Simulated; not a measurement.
# Tm2H4CaZrO3, r2SCAN: a self-consistent calculation at fixed positions

Program: an electronic-structure code (development build), plane waves with its own PAW datasets. The cell is a stack of two films. It was generated, and needn't be a real material.

## Input

Lengths are in Å, energies in eV and positions fractional. Keys for the starting density, mixing and convergence are left out.

```yaml
crystal:
  lattice:
    - [3.798156, 0.030804, 0.107946]
    - [-0.881795, 3.648051, -0.107685]
    - [0.281995, -0.228376, 10.024665]
  atoms:
    - { symbol: Tm, position: [0.627405, 0.876104, 0.1299] }
    - { symbol: Tm, position: [0.014159, 0.545121, 0.376882] }
    - { symbol: H, position: [0.976214, 0.512958, 0.193637] }
    - { symbol: H, position: [0.30451, 0.203453, 0.444948] }
    - { symbol: H, position: [0.269708, 0.18434, 0.067614] }
    - { symbol: H, position: [0.63573, 0.877031, 0.3245] }
    - { symbol: Ca, position: [0.310248, 0.067334, 0.8701] }
    - { symbol: Zr, position: [0.783485, 0.534871, 0.651697] }
    - { symbol: O, position: [0.766271, 0.039201, 0.633702] }
    - { symbol: O, position: [0.79017, 0.537296, 0.874772] }
    - { symbol: O, position: [0.273247, 0.526361, 0.641142] }
kpoints:
  mp_grid: { grid: [5, 5, 2], shift: [0.0, 0.5, 0.0] }
magnetization:
  spin_polarized: false
scf:
  occupations: { method: gaussian, width: 0.0249 }
  lower_state_search: standard
hamiltonian:
  pseudopotentials: { kind: paw }
  xc: r2scan
basis:
  ecutwfc: 500
```

## Result

- Free energy: -33635.6124 eV per cell, -3057.7829 eV per atom (its zero depends on the PAW datasets)
- Energy extrapolated to zero smearing: -33635.6062 eV per cell
- Valence electrons: 90
- k-points at the start of the run: 26
- Spin: not polarised

Electrons near each atom are the smooth valence density's integral over a sphere (radii in Å: Tm 1.40, H 0.66, Ca 1.40, Zr 1.40, O 0.95). The spheres may overlap, only waves up to 11 Å⁻¹ are summed, and the values aren't ionic charges.

| Atom | Electrons |
|---|---|
| Tm 1 | 20.95 |
| Tm 2 | 21.02 |
| H 3 | 0.73 |
| H 4 | 0.65 |
| H 5 | 0.70 |
| H 6 | 0.71 |
| Ca 7 | 8.55 |
| Zr 8 | 11.36 |
| O 9 | 5.93 |
| O 10 | 5.64 |
| O 11 | 5.92 |

Long-wave Fourier components of the smooth valence density, as its integral over the cell times exp(-iG·r), in electrons:

| h k l | d, Å | Re | Im |
|---|---|---|---|
| 0 0 1 | 10.005 | -4.39 | -5.01 |
| 0 0 2 | 5.002 | -5.90 | -6.08 |
| 1 0 0 | 3.696 | 5.26 | 16.0 |
| 0 1 0 | 3.652 | -10.0 | 15.8 |
| 1 0 1 | 3.518 | -17.6 | 1.39 |
| 0 1 -1 | 3.483 | 11.6 | 5.41 |
| 1 0 -1 | 3.418 | -24.3 | 7.78 |
| 0 1 1 | 3.381 | 35.4 | 0.84 |
| 0 0 3 | 3.335 | 5.11 | -9.62 |
| 1 0 2 | 3.038 | 19.0 | 20.4 |
| 0 1 -2 | 3.016 | -6.64 | 17.1 |
| 1 -1 0 | 2.951 | -15.2 | 5.48 |
| 1 0 -2 | 2.912 | -17.9 | -27.0 |
| 1 -1 1 | 2.888 | 25.6 | 13.1 |

This state isn't known to be the ground state.
